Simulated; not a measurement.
# Se4Al2Ti, r2SCAN: a self-consistent calculation at fixed positions

Program: an electronic-structure code (development build), plane waves with its own PAW datasets. The cell is a known structure type with other elements put in, then strained and with its atoms displaced. It was generated, and needn't be a real material.

## Input

Lengths are in Å, energies in eV and positions fractional. Keys for the starting density, mixing and convergence are left out.

```yaml
crystal:
  lattice:
    - [-0.031566, 5.627064, -0.087553]
    - [5.470404, -0.031566, -0.065475]
    - [2.780257, 2.879101, -5.265731]
  atoms:
    - { symbol: Se, position: [0.380786, 0.429184, 0.721952] }
    - { symbol: Se, position: [0.549548, 0.11411, 0.289707] }
    - { symbol: Se, position: [0.852863, 0.854737, 0.714253] }
    - { symbol: Se, position: [0.139211, 0.655406, 0.256536] }
    - { symbol: Al, position: [0.731753, 0.24847, 0.511722] }
    - { symbol: Al, position: [0.497904, 0.487754, 0.008011] }
    - { symbol: Ti, position: [0.989847, 0.985018, 0.97672] }
kpoints:
  mp_grid: { grid: [4, 4, 4], shift: [0.5, 0.5, 0.5] }
magnetization:
  spin_polarized: false
scf:
  occupations: { method: cold, width: 0.0694 }
  lower_state_search: "off"
hamiltonian:
  pseudopotentials: { kind: paw }
  xc: r2scan
basis:
  ecutwfc: 500
```

## Result

- Free energy: -25502.5955 eV per cell, -3643.2279 eV per atom (its zero depends on the PAW datasets)
- Energy extrapolated to zero smearing: -25502.5930 eV per cell
- Valence electrons: 82
- k-points at the start of the run: 32
- Spin: not polarised

Electrons near each atom are the smooth valence density's integral over a sphere (radii in Å: Se 1.40, Al 1.40, Ti 1.40). The spheres may overlap, only waves up to 11 Å⁻¹ are summed, and the values aren't ionic charges.

| Atom | Electrons |
|---|---|
| Se 1 | 15.24 |
| Se 2 | 15.24 |
| Se 3 | 15.38 |
| Se 4 | 15.22 |
| Al 5 | 2.27 |
| Al 6 | 2.57 |
| Ti 7 | 10.77 |

Long-wave Fourier components of the smooth valence density, as its integral over the cell times exp(-iG·r), in electrons:

| h k l | d, Å | Re | Im |
|---|---|---|---|
| 0 0 1 | 5.186 | 0.17 | 1.33 |
| 1 0 1 | 5.011 | 2.78 | 1.13 |
| 0 1 1 | 4.886 | 3.84 | -2.24 |
| 1 0 0 | 4.881 | 1.83 | -2.65 |
| 0 1 0 | 4.791 | 6.65 | 6.55 |
| 1 -1 0 | 3.945 | 9.19 | -2.81 |
| 1 1 1 | 3.898 | 8.81 | -1.25 |
| 1 1 2 | 3.176 | 11.6 | -38.7 |
| 1 -1 1 | 3.147 | -1.79 | 44.3 |
| 1 -1 -1 | 3.132 | 16.0 | -43.5 |
| 1 1 0 | 3.059 | 6.75 | 42.5 |
| 1 0 2 | 2.988 | 10.4 | 2.88 |
| 0 1 2 | 2.955 | 13.0 | 0.27 |
| 1 0 -1 | 2.905 | 15.1 | -3.61 |

This state isn't known to be the ground state.
